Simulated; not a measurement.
# Ir2O12Ba3Sr2, r2SCAN: a self-consistent calculation at fixed positions

Program: an electronic-structure code (development build), plane waves with its own PAW datasets. The cell is a crystal's, with a point defect. It was generated, and needn't be a real material.

## Input

Lengths are in Å, energies in eV and positions fractional. Keys for the starting density, mixing and convergence are left out.

```yaml
crystal:
  lattice:
    - [5.807997, 0.035813, 0.025887]
    - [-0.000387, 3.40851, -4.786533]
    - [-0.021768, 6.755763, 4.77824]
  atoms:
    - { symbol: Ir, position: [0.007974, 0.003097, 0.506717] }
    - { symbol: Ir, position: [0.492265, 0.496872, 0.999739] }
    - { symbol: O, position: [0.724743, 0.726353, 0.008463] }
    - { symbol: O, position: [0.223502, 0.228467, 0.500038] }
    - { symbol: O, position: [0.003534, 2.8e-05, 0.716937] }
    - { symbol: O, position: [0.485747, 0.496162, 0.227327] }
    - { symbol: O, position: [0.226261, 0.777986, 0.497097] }
    - { symbol: O, position: [0.719036, 0.27414, 0.994517] }
    - { symbol: O, position: [0.782781, 0.776415, 0.506567] }
    - { symbol: O, position: [0.27643, 0.280139, 0.003868] }
    - { symbol: O, position: [0.275967, 0.71514, 0.007361] }
    - { symbol: O, position: [0.781393, 0.223076, 0.498286] }
    - { symbol: O, position: [0.000447, 5.0e-05, 0.278878] }
    - { symbol: O, position: [0.502986, 0.493484, 0.77624] }
    - { symbol: Ba, position: [0.000513, 0.500665, 0.747859] }
    - { symbol: Ba, position: [0.494151, 0.000268, 0.745335] }
    - { symbol: Ba, position: [0.003598, 0.497497, 0.247413] }
    - { symbol: Sr, position: [0.990938, 0.994154, 0.997613] }
    - { symbol: Sr, position: [0.492, 0.502258, 0.501159] }
kpoints:
  mp_grid: { grid: [3, 3, 2], shift: [0.5, 0.0, 0.0] }
magnetization:
  spin_polarized: false
scf:
  occupations: { method: gaussian, width: 0.1043 }
  lower_state_search: "off"
hamiltonian:
  pseudopotentials: { kind: paw }
  xc: r2scan
basis:
  ecutwfc: 500
```

## Result

- Free energy: -55727.9957 eV per cell, -2933.0524 eV per atom (its zero depends on the PAW datasets)
- Energy extrapolated to zero smearing: -55727.9449 eV per cell
- Valence electrons: 156
- k-points at the start of the run: 10
- Spin: not polarised

Electrons near each atom are the smooth valence density's integral over a sphere (radii in Å: Ir 1.40, O 0.95, Ba 1.40, Sr 1.40). The spheres may overlap, only waves up to 11 Å⁻¹ are summed, and the values aren't ionic charges.

| Atom | Electrons |
|---|---|
| Ir 1 | 17.95 |
| Ir 2 | 17.75 |
| O 3 | 5.74 |
| O 4 | 5.81 |
| O 5 | 5.91 |
| O 6 | 5.71 |
| O 7 | 5.79 |
| O 8 | 5.77 |
| O 9 | 5.76 |
| O 10 | 5.81 |
| O 11 | 5.80 |
| O 12 | 5.76 |
| O 13 | 5.69 |
| O 14 | 5.81 |
| Ba 15 | 7.37 |
| Ba 16 | 7.36 |
| Ba 17 | 7.35 |
| Sr 18 | 8.43 |
| Sr 19 | 8.47 |

Long-wave Fourier components of the smooth valence density, as its integral over the cell times exp(-iG·r), in electrons:

| h k l | d, Å | Re | Im |
|---|---|---|---|
| 0 0 1 | 8.275 | -0.71 | 8.56 |
| 0 1 0 | 5.876 | -7.47 | -0.66 |
| 1 0 0 | 5.808 | 7.18 | -2.36 |
| 0 1 1 | 4.798 | -23.0 | 6.83 |
| 0 1 -1 | 4.784 | -23.8 | -6.61 |
| 1 0 1 | 4.765 | -24.1 | -4.59 |
| 1 0 -1 | 4.743 | -22.3 | 6.25 |
| 0 0 2 | 4.137 | 43.1 | -2.62 |
| 1 -1 0 | 4.131 | 43.2 | 0.92 |
| 1 1 0 | 4.130 | 42.9 | 2.09 |
| 1 1 1 | 3.704 | 0.31 | -1.36 |
| 1 -1 1 | 3.698 | 1.07 | -3.40 |
| 1 -1 -1 | 3.694 | -1.41 | 4.64 |
| 1 1 -1 | 3.687 | -0.95 | 6.70 |

This state isn't known to be the ground state.
